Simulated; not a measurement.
# Cu2Ga2Te4, a composed functional: a self-consistent calculation at fixed positions

Program: an electronic-structure code (development build), plane waves with its own PAW datasets. The cell is a known structure type with other elements put in, at an estimated volume. It was generated, and needn't be a real material.

## Input

Lengths are in Å, energies in eV and positions fractional. Keys for the starting density, mixing and convergence are left out.

```yaml
crystal:
  lattice:
    - [0.0, 5.972577, 0.0]
    - [5.972577, 0.0, 0.0]
    - [2.986288, 2.986288, -5.859802]
  atoms:
    - { symbol: Cu, position: [0.0, 0.0, 0.0] }
    - { symbol: Cu, position: [0.75, 0.25, 0.5] }
    - { symbol: Ga, position: [0.5, 0.5, 0.0] }
    - { symbol: Ga, position: [0.25, 0.75, 0.5] }
    - { symbol: Te, position: [0.375, 0.37562, 0.75] }
    - { symbol: Te, position: [0.62438, 0.125, 0.25] }
    - { symbol: Te, position: [0.875, 0.87438, 0.75] }
    - { symbol: Te, position: [0.12562, 0.625, 0.25] }
kpoints:
  mp_grid: { grid: [4, 4, 3], shift: [0.0, 0.0, 0.0] }
magnetization:
  spin_polarized: false
scf:
  occupations: { method: cold, width: 0.0478 }
  lower_state_search: "off"
hamiltonian:
  pseudopotentials: { kind: paw }
  xc: { exchange: { rpbe: 0.34, slater: 0.66 }, correlation: pbesol }
basis:
  ecutwfc: 420
```

## Result

- Free energy: -47979.5829 eV per cell, -5997.4479 eV per atom (its zero depends on the PAW datasets)
- Energy extrapolated to zero smearing: -47979.5829 eV per cell
- Valence electrons: 128
- k-points at the start of the run: 17
- Spin: not polarised

Electrons near each atom are the smooth valence density's integral over a sphere (radii in Å: Cu 1.40, Ga 1.40, Te 1.40). The spheres may overlap, only waves up to 11 Å⁻¹ are summed, and the values aren't ionic charges.

| Atom | Electrons |
|---|---|
| Cu 1 | 18.64 |
| Cu 2 | 18.64 |
| Ga 3 | 12.24 |
| Ga 4 | 12.24 |
| Te 5 | 14.30 |
| Te 6 | 14.30 |
| Te 7 | 14.30 |
| Te 8 | 14.30 |

Long-wave Fourier components of the smooth valence density, as its integral over the cell times exp(-iG·r), in electrons:

| h k l | d, Å | Re | Im |
|---|---|---|---|
| 0 1 1 | 5.321 | 5.97 | 5.97 |
| 1 0 1 | 5.321 | 5.97 | -5.97 |
| 0 1 0 | 5.321 | 5.97 | -5.97 |
| 1 0 0 | 5.321 | 5.97 | 5.97 |
| 1 1 2 | 3.426 | 50.1 | -41.7 |
| 1 -1 1 | 3.426 | 50.1 | 41.7 |
| 1 -1 -1 | 3.426 | 50.1 | -41.7 |
| 1 1 0 | 3.426 | 50.1 | 41.7 |
| 0 1 2 | 3.269 | 5.76 | -5.76 |
| 0 1 -1 | 3.269 | 5.76 | 5.76 |
| 1 0 2 | 3.269 | 5.76 | 5.76 |
| 1 0 -1 | 3.269 | 5.76 | -5.76 |
| 0 2 1 | 2.986 | 9.72 | 0.00 |
| 2 0 1 | 2.986 | 9.72 | 0.00 |

This state isn't known to be the ground state.
